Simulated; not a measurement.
# S4Co2Mn2, r2SCAN +U: a self-consistent calculation at fixed positions

Program: an electronic-structure code (development build), plane waves with its own PAW datasets. The cell is a known structure type with other elements put in, at an estimated volume. It was generated, and needn't be a real material.

## Input

Lengths are in Å, energies in eV and positions fractional. Keys for the starting density, mixing and convergence are left out.

```yaml
crystal:
  lattice:
    - [3.11647873, 0.0, 0.0]
    - [-1.55823937, 2.69895108, 0.0]
    - [0.0, 0.0, 16.28556994]
  atoms:
    - { symbol: S, position: [0.0, 0.0, 0.16] }
    - { symbol: S, position: [0.0, 0.0, 0.66] }
    - { symbol: S, position: [0.0, 0.0, 0.34] }
    - { symbol: S, position: [0.0, 0.0, 0.84] }
    - { symbol: Co, position: [0.3333, 0.6667, 0.25], spin: 3.0 }
    - { symbol: Co, position: [0.6666, 0.3333, 0.75], spin: 3.0 }
    - { symbol: Mn, position: [0.0, 0.0, 0.0], spin: 4.5 }
    - { symbol: Mn, position: [0.0, 0.0, 0.5], spin: 4.5 }
kpoints:
  mp_grid: { grid: [7, 7, 2], shift: [0.0, 0.0, 0.5] }
magnetization:
  spin_polarized: true
scf:
  occupations: { method: fermi_dirac, width: 0.1413 }
hamiltonian:
  pseudopotentials: { kind: paw }
  xc: r2scan
  hubbard:
    projectors: all-electron-ortho-atomic
    sites:
      - { species: Co, l: d, u_eff: 5.45 }
      - { species: Mn, l: d, u_eff: 4.33 }
basis:
  ecutwfc: 500
```

## Result

- Free energy: -21688.5029 eV per cell, -2711.0629 eV per atom (its zero depends on the PAW datasets)
- Energy extrapolated to zero smearing: -21688.4061 eV per cell
- Valence electrons: 88
- k-points at the start of the run: 16
- Spin: collinear
- Total spin moment of the cell: about 13.5 μB

Electrons near each atom are the smooth valence density's integral over a sphere (radii in Å: S 1.32, Co 1.39, Mn 1.40). The spheres may overlap, only waves up to 11 Å⁻¹ are summed, and the values aren't ionic charges. The spin moments are the program's own, from other spheres that don't overlap.

| Atom | Electrons | Spin moment, μB |
|---|---|---|
| S 1 | 5.45 | -0.15 |
| S 2 | 5.45 | -0.15 |
| S 3 | 5.45 | -0.15 |
| S 4 | 5.45 | -0.15 |
| Co 5 | 16.91 | 2.36 |
| Co 6 | 16.91 | 2.36 |
| Mn 7 | 13.75 | 4.46 |
| Mn 8 | 13.75 | 4.46 |

Long-wave Fourier components of the smooth valence density, as its integral over the cell times exp(-iG·r), in electrons:

| h k l | d, Å | Re | Im |
|---|---|---|---|
| 0 0 2 | 8.143 | -13.4 | 0.00 |
| 0 0 4 | 4.071 | 42.0 | 0.00 |
| 0 0 6 | 2.714 | 4.15 | 0.00 |
| 0 1 0 | 2.699 | 16.0 | 0.00 |
| 1 0 0 | 2.699 | 16.0 | 0.00 |
| 1 -1 0 | 2.699 | 16.0 | 0.00 |
| 0 1 1 | 2.663 | 20.4 | 0.00 |
| 0 1 -1 | 2.663 | -20.4 | 0.00 |
| 1 0 1 | 2.663 | -20.3 | -0.01 |
| 1 0 -1 | 2.663 | 20.3 | 0.01 |
| 1 -1 1 | 2.663 | 20.3 | 0.01 |
| 1 -1 -1 | 2.663 | -20.3 | -0.01 |
| 0 1 2 | 2.562 | 26.7 | 0.00 |
| 0 1 -2 | 2.562 | 26.7 | 0.00 |

This state isn't known to be the ground state.
